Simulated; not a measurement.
# O6Li4Ge2, r2SCAN: a self-consistent calculation at fixed positions

Program: an electronic-structure code (development build), plane waves with its own PAW datasets. The cell is disordered. It was generated, and needn't be a real material.

## Input

Lengths are in Å, energies in eV and positions fractional. Keys for the starting density, mixing and convergence are left out.

```yaml
crystal:
  lattice:
    - [4.925304, -0.544416, -0.944797]
    - [0.266544, 4.613309, -0.834716]
    - [-0.254458, 0.148846, 5.869177]
  atoms:
    - { symbol: O, position: [0.148123, 0.631757, 0.394084] }
    - { symbol: O, position: [0.071166, 0.941227, 0.711824] }
    - { symbol: O, position: [0.423012, 0.057844, 0.817168] }
    - { symbol: O, position: [0.736694, 0.916985, 0.770683] }
    - { symbol: O, position: [0.138181, 0.570125, 0.684911] }
    - { symbol: O, position: [0.926363, 0.910411, 0.310828] }
    - { symbol: Li, position: [0.587368, 0.687655, 0.403808] }
    - { symbol: Li, position: [0.193862, 0.805438, 0.060807] }
    - { symbol: Li, position: [0.563449, 0.531149, 0.869441] }
    - { symbol: Li, position: [0.288657, 0.205767, 0.471444] }
    - { symbol: Ge, position: [0.99302, 0.303893, 0.074791] }
    - { symbol: Ge, position: [0.810681, 0.246773, 0.557772] }
kpoints:
  mp_grid: { grid: [4, 4, 3], shift: [0.5, 0.5, 0.5] }
magnetization:
  spin_polarized: false
scf:
  occupations: { method: gaussian, width: 0.0155 }
  lower_state_search: "off"
hamiltonian:
  pseudopotentials: { kind: paw }
  xc: r2scan
basis:
  ecutwfc: 500
```

## Result

- Free energy: -12822.7566 eV per cell, -1068.5630 eV per atom (its zero depends on the PAW datasets)
- Energy extrapolated to zero smearing: -12822.7560 eV per cell
- Valence electrons: 76
- k-points at the start of the run: 24
- Spin: not polarised

Electrons near each atom are the smooth valence density's integral over a sphere (radii in Å: O 0.95, Li 1.40, Ge 1.40). The spheres may overlap, only waves up to 11 Å⁻¹ are summed, and the values aren't ionic charges.

| Atom | Electrons |
|---|---|
| O 1 | 5.50 |
| O 2 | 5.50 |
| O 3 | 5.43 |
| O 4 | 5.51 |
| O 5 | 5.51 |
| O 6 | 5.51 |
| Li 7 | 2.79 |
| Li 8 | 2.90 |
| Li 9 | 2.84 |
| Li 10 | 3.09 |
| Ge 11 | 12.66 |
| Ge 12 | 12.93 |

Long-wave Fourier components of the smooth valence density, as the integral over the cell of the density times exp(-iG·r), in electrons:

| h k l | d, Å | Re | Im |
|---|---|---|---|
| 0 0 1 | 5.639 | -7.86 | 10.3 |
| 1 0 0 | 4.899 | 23.4 | 3.73 |
| 0 1 0 | 4.632 | 5.21 | -8.55 |
| 1 0 -1 | 4.229 | 1.24 | 2.32 |
| 0 1 -1 | 3.906 | -0.31 | -9.34 |
| 1 -1 0 | 3.463 | -11.7 | 11.3 |
| 1 0 1 | 3.328 | -2.69 | -11.7 |
| 0 1 1 | 3.322 | 0.75 | 4.75 |
| 1 1 0 | 3.276 | 7.07 | -0.19 |
| 1 1 -1 | 3.247 | -7.11 | -10.0 |
| 1 -1 -1 | 3.013 | 0.49 | 5.84 |
| 1 -1 1 | 2.893 | 7.03 | -1.73 |
| 0 0 2 | 2.820 | 0.44 | -4.49 |
| 1 0 -2 | 2.742 | -0.11 | 17.6 |

This state isn't known to be the ground state.
